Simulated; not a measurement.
# Ge4Mn4Ca2, r2SCAN: a self-consistent calculation at fixed positions

Program: an electronic-structure code (development build), plane waves with its own PAW datasets. The cell is a crystal's, with a point defect. It was generated, and needn't be a real material.

## Input

Lengths are in Å, energies in eV and positions fractional. Keys for the starting density, mixing and convergence are left out.

```yaml
crystal:
  lattice:
    - [0.025263, 8.269317, 0.033164]
    - [4.160335, 0.012631, -0.035471]
    - [2.132757, 2.052013, -5.368522]
  atoms:
    - { symbol: Ge, position: [0.193311, 0.395161, 0.215687] }
    - { symbol: Ge, position: [0.674323, 0.382381, 0.242715] }
    - { symbol: Mn, position: [0.306131, 0.644483, 0.75343] }
    - { symbol: Ge, position: [0.799603, 0.616003, 0.751695] }
    - { symbol: Mn, position: [0.375299, 0.252412, 0.476424] }
    - { symbol: Mn, position: [0.857612, 0.233209, 0.494499] }
    - { symbol: Ge, position: [0.138674, 0.765252, 0.483322] }
    - { symbol: Mn, position: [0.615273, 0.759166, 0.501222] }
    - { symbol: Ca, position: [0.006068, 0.028711, 0.978312] }
    - { symbol: Ca, position: [0.492171, 0.985949, 0.001423] }
kpoints:
  mp_grid: { grid: [3, 5, 4], shift: [0.0, 0.0, 0.0] }
magnetization:
  spin_polarized: false
scf:
  occupations: { method: tetrahedron }
  lower_state_search: "off"
hamiltonian:
  pseudopotentials: { kind: paw }
  xc: r2scan
basis:
  ecutwfc: 500
```

## Result

- Free energy: -36467.9464 eV per cell, -3646.7946 eV per atom (its zero depends on the PAW datasets)
- Valence electrons: 136
- k-points at the start of the run: 31
- Spin: not polarised

Electrons near each atom are the smooth valence density's integral over a sphere (radii in Å: Ge 1.40, Mn 1.40, Ca 1.40). The spheres may overlap, only waves up to 11 Å⁻¹ are summed, and the values aren't ionic charges.

| Atom | Electrons |
|---|---|
| Ge 1 | 13.24 |
| Ge 2 | 13.25 |
| Mn 3 | 14.60 |
| Ge 4 | 13.17 |
| Mn 5 | 14.56 |
| Mn 6 | 14.48 |
| Ge 7 | 13.09 |
| Mn 8 | 14.54 |
| Ca 9 | 8.40 |
| Ca 10 | 8.46 |

Long-wave Fourier components of the smooth valence density, as its integral over the cell times exp(-iG·r), in electrons:

| h k l | d, Å | Re | Im |
|---|---|---|---|
| 1 0 0 | 7.736 | -5.66 | -1.78 |
| 1 0 1 | 5.385 | 2.07 | -1.43 |
| 0 0 1 | 5.358 | -32.3 | -1.23 |
| 0 1 1 | 3.901 | -23.7 | 0.62 |
| 2 0 0 | 3.868 | -22.3 | -0.92 |
| 0 1 0 | 3.856 | -16.2 | 0.96 |
| 2 0 1 | 3.847 | -14.9 | -4.76 |
| 1 0 -1 | 3.818 | 4.63 | -4.75 |
| 1 1 1 | 3.678 | 1.71 | 0.41 |
| 1 -1 0 | 3.641 | -1.69 | 2.69 |
| 1 -1 -1 | 3.316 | 2.80 | 2.47 |
| 1 1 0 | 3.288 | 4.74 | -2.18 |
| 2 1 1 | 2.942 | 9.94 | -0.67 |
| 2 -1 0 | 2.923 | 9.22 | 3.85 |

This state isn't known to be the ground state.
